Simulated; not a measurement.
# F6SrPb, HSE06: a self-consistent calculation at fixed positions

Program: an electronic-structure code (development build), plane waves with its own PAW datasets. The cell is a known structure type with other elements put in, at an estimated volume. It was generated, and needn't be a real material.

## Input

Lengths are in Å, energies in eV and positions fractional. Keys for the starting density, mixing and convergence are left out.

```yaml
crystal:
  lattice:
    - [4.934015, 0.0, 0.0]
    - [-0.586771, 4.899001, 0.0]
    - [-0.586771, -0.661247, 4.854169]
  atoms:
    - { symbol: F, position: [0.272, 0.272, 0.861] }
    - { symbol: F, position: [0.861, 0.272, 0.272] }
    - { symbol: F, position: [0.272, 0.861, 0.272] }
    - { symbol: F, position: [0.728, 0.728, 0.139] }
    - { symbol: F, position: [0.728, 0.139, 0.728] }
    - { symbol: F, position: [0.139, 0.728, 0.728] }
    - { symbol: Sr, position: [0.5, 0.5, 0.5] }
    - { symbol: Pb, position: [0.0, 0.0, 0.0] }
kpoints:
  mp_grid: { grid: [2, 2, 2], shift: [0, 0, 0] }
magnetization:
  spin_polarized: false
scf:
  occupations: { method: fermi_dirac }
hamiltonian:
  pseudopotentials: { kind: paw }
  xc: hse06
basis:
  ecutwfc: 420
```

## Result

The hybrid ran on the mesh above. Its free energy and density were then corrected to a 4×4×4 mesh, by adding the change that a PBE run showed between the two meshes.

- Free energy: -20309.1910 eV per cell, -2538.6489 eV per atom (its zero depends on the PAW datasets)
- Valence electrons: 66
- k-points at the start of the run: 4
- Spin: not polarised

Electrons near each atom are the smooth valence density's integral over a sphere (radii in Å: F 0.96, Sr 1.40, Pb 1.40). The spheres may overlap, only waves up to 11 Å⁻¹ are summed, and the values aren't ionic charges.

| Atom | Electrons |
|---|---|
| F 1 | 6.76 |
| F 2 | 6.76 |
| F 3 | 6.76 |
| F 4 | 6.76 |
| F 5 | 6.76 |
| F 6 | 6.76 |
| Sr 7 | 7.92 |
| Pb 8 | 12.47 |

Long-wave Fourier components of the smooth valence density, as the integral over the cell of the density times exp(-iG·r), in electrons:

| h k l | d, Å | Re | Im |
|---|---|---|---|
| 1 0 0 | 4.854 | 8.20 | 0.00 |
| 0 0 1 | 4.854 | 8.20 | 0.00 |
| 0 1 0 | 4.854 | 8.20 | 0.00 |
| 0 1 -1 | 3.691 | 5.86 | 0.00 |
| 1 0 -1 | 3.691 | 5.86 | 0.00 |
| 1 -1 0 | 3.691 | 5.86 | 0.00 |
| 0 1 1 | 3.222 | 17.3 | 0.00 |
| 1 1 0 | 3.222 | 17.3 | 0.00 |
| 1 0 1 | 3.222 | 17.3 | 0.00 |
| 1 1 -1 | 2.938 | 12.3 | 0.00 |
| 1 -1 1 | 2.938 | 12.3 | 0.00 |
| 1 -1 -1 | 2.938 | 12.3 | 0.00 |
| 1 1 1 | 2.487 | -21.9 | 0.00 |
| 2 0 0 | 2.427 | -10.8 | 0.00 |

This state isn't known to be the ground state.
